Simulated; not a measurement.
# Sb4Yb2Mg4, r2SCAN: a self-consistent calculation at fixed positions

Program: an electronic-structure code (development build), plane waves with its own PAW datasets. The cell matches entry 7222677 of the Crystallography Open Database, at 0.973 times its volume per atom.

## Input

Lengths are in Å, energies in eV and positions fractional. Keys for the starting density, mixing and convergence are left out.

```yaml
crystal:
  lattice:
    - [4.60835363, 0.0, 7.47247018]
    - [-2.30417681, 3.99095317, 0.0]
    - [4.60835363, 0.0, -7.47247018]
  atoms:
    - { symbol: Sb, position: [0.455995, 0.3333, 0.210705] }
    - { symbol: Sb, position: [0.955995, 0.3333, 0.710705] }
    - { symbol: Sb, position: [0.044005, 0.6667, 0.289295] }
    - { symbol: Sb, position: [0.544005, 0.6667, 0.789295] }
    - { symbol: Yb, position: [0.0, 0.0, 0.0], spin: 1.0 }
    - { symbol: Yb, position: [0.5, 0.0, 0.5], spin: 1.0 }
    - { symbol: Mg, position: [0.1492, 0.3333, 0.5175] }
    - { symbol: Mg, position: [0.6492, 0.3333, 0.0175] }
    - { symbol: Mg, position: [0.3508, 0.6667, 0.9825] }
    - { symbol: Mg, position: [0.8508, 0.6667, 0.4825] }
kpoints:
  mp_grid: { grid: [3, 5, 3], shift: [0.5, 0.0, 0.5] }
magnetization:
  spin_polarized: true
scf:
  occupations: { method: fermi_dirac, width: 0.0128 }
  lower_state_search: "off"
hamiltonian:
  pseudopotentials: { kind: paw }
  xc: r2scan
basis:
  ecutwfc: 500
```

## Result

- Free energy: -61322.2991 eV per cell, -6132.2299 eV per atom (its zero depends on the PAW datasets)
- Energy extrapolated to zero smearing: -61322.2985 eV per cell
- Valence electrons: 148
- k-points at the start of the run: 23
- Spin: collinear, with every site's spin moment under 0.01 μB

Electrons near each atom are the smooth valence density's integral over a sphere (radii in Å: Sb 1.40, Yb 1.40, Mg 1.40). The spheres may overlap, only waves up to 11 Å⁻¹ are summed, and the values aren't ionic charges.

| Atom | Electrons |
|---|---|
| Sb 1 | 13.33 |
| Sb 2 | 13.33 |
| Sb 3 | 13.33 |
| Sb 4 | 13.33 |
| Yb 5 | 22.02 |
| Yb 6 | 22.02 |
| Mg 7 | 8.91 |
| Mg 8 | 8.91 |
| Mg 9 | 8.91 |
| Mg 10 | 8.91 |

Long-wave Fourier components of the smooth valence density, as its integral over the cell times exp(-iG·r), in electrons:

| h k l | d, Å | Re | Im |
|---|---|---|---|
| 1 0 -1 | 7.473 | 21.0 | 0.00 |
| 0 1 0 | 3.991 | 0.05 | 0.00 |
| 1 0 1 | 3.991 | 0.05 | 0.00 |
| 2 0 -2 | 3.736 | -7.90 | 0.00 |
| 1 -1 -1 | 3.520 | 61.3 | 0.00 |
| 1 1 -1 | 3.520 | 29.6 | 0.00 |
| 0 0 2 | 3.520 | 29.6 | 0.00 |
| 2 0 0 | 3.520 | 61.3 | 0.00 |
| 0 1 -2 | 3.520 | 61.3 | 0.00 |
| 2 -1 0 | 3.520 | 29.6 | 0.00 |
| 2 -1 -2 | 2.728 | 73.5 | 0.00 |
| 2 1 -2 | 2.728 | 23.6 | 0.00 |
| 1 0 -3 | 2.728 | 23.6 | 0.00 |
| 3 0 -1 | 2.728 | 73.6 | 0.00 |

This state isn't known to be the ground state.
